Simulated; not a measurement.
# Yb2N4H8, PBE: a self-consistent calculation at fixed positions

Program: an electronic-structure code (development build), plane waves with its own PAW datasets. The cell is strained, with displaced atoms. It was generated, and needn't be a real material.

## Input

Lengths are in Å, energies in eV and positions fractional. Keys for the starting density, mixing and convergence are left out.

```yaml
crystal:
  lattice:
    - [0.009192, 5.095335, -0.022715]
    - [5.095557, 0.009192, -0.004174]
    - [2.556557, 2.575024, -5.09391]
  atoms:
    - { symbol: Yb, position: [0.016033, 0.990362, 0.99765] }
    - { symbol: Yb, position: [0.751001, 0.251007, 0.504267] }
    - { symbol: "N", position: [0.257066, 0.243682, 0.518363] }
    - { symbol: "N", position: [0.013451, 0.520831, 0.99348] }
    - { symbol: "N", position: [0.500959, 0.021059, 0.983208] }
    - { symbol: "N", position: [0.73512, 0.74346, 0.497904] }
    - { symbol: H, position: [0.297324, 0.469292, 0.380562] }
    - { symbol: H, position: [0.229087, 0.548163, 0.882814] }
    - { symbol: H, position: [0.299457, 0.171534, 0.373202] }
    - { symbol: H, position: [0.905275, 0.551292, 0.886572] }
    - { symbol: H, position: [0.437117, 0.088959, 0.11696] }
    - { symbol: H, position: [0.55174, 0.688569, 0.620054] }
    - { symbol: H, position: [0.4329, 0.794951, 0.115721] }
    - { symbol: H, position: [0.854681, 0.674363, 0.61251] }
kpoints:
  mp_grid: { grid: [4, 4, 4], shift: [0.0, 0.5, 0.0] }
magnetization:
  spin_polarized: false
scf:
  occupations: { method: fermi_dirac, width: 0.0629 }
  lower_state_search: "off"
hamiltonian:
  pseudopotentials: { kind: paw }
  xc: pbe
total_charge: 2
basis:
  ecutwfc: 420
```

## Result

- Free energy: -29274.1376 eV per cell, -2091.0098 eV per atom (its zero depends on the PAW datasets)
- Energy extrapolated to zero smearing: -29274.0294 eV per cell
- Valence electrons: 74
- k-points at the start of the run: 32
- Spin: not polarised

Electrons near each atom are the smooth valence density's integral over a sphere (radii in Å: Yb 1.40, N 1.02, H 0.66). The spheres may overlap, only waves up to 11 Å⁻¹ are summed, and the values aren't ionic charges.

| Atom | Electrons |
|---|---|
| Yb 1 | 21.75 |
| Yb 2 | 21.73 |
| N 3 | 5.11 |
| N 4 | 5.23 |
| N 5 | 5.22 |
| N 6 | 5.28 |
| H 7 | 0.87 |
| H 8 | 1.00 |
| H 9 | 0.90 |
| H 10 | 0.99 |
| H 11 | 1.06 |
| H 12 | 1.28 |
| H 13 | 0.90 |
| H 14 | 0.86 |

Long-wave Fourier components of the smooth valence density, as its integral over the cell times exp(-iG·r), in electrons:

| h k l | d, Å | Re | Im |
|---|---|---|---|
| 0 0 1 | 5.080 | 0.04 | 1.92 |
| 1 0 1 | 4.571 | 18.5 | -20.8 |
| 0 1 1 | 4.558 | 19.7 | 19.9 |
| 0 1 0 | 4.552 | 18.0 | -17.2 |
| 1 0 0 | 4.538 | 17.8 | 15.9 |
| 1 1 1 | 3.609 | 0.07 | 1.20 |
| 1 -1 0 | 3.596 | -0.23 | -3.66 |
| 1 1 2 | 2.953 | 16.7 | -0.75 |
| 1 -1 1 | 2.943 | 16.6 | -3.41 |
| 1 1 0 | 2.932 | 16.7 | -0.17 |
| 1 -1 -1 | 2.928 | 16.3 | -2.75 |
| 1 0 2 | 2.832 | 16.8 | 15.3 |
| 0 1 2 | 2.823 | 15.1 | -15.0 |
| 0 1 -1 | 2.818 | 16.3 | 17.4 |

This state isn't known to be the ground state.
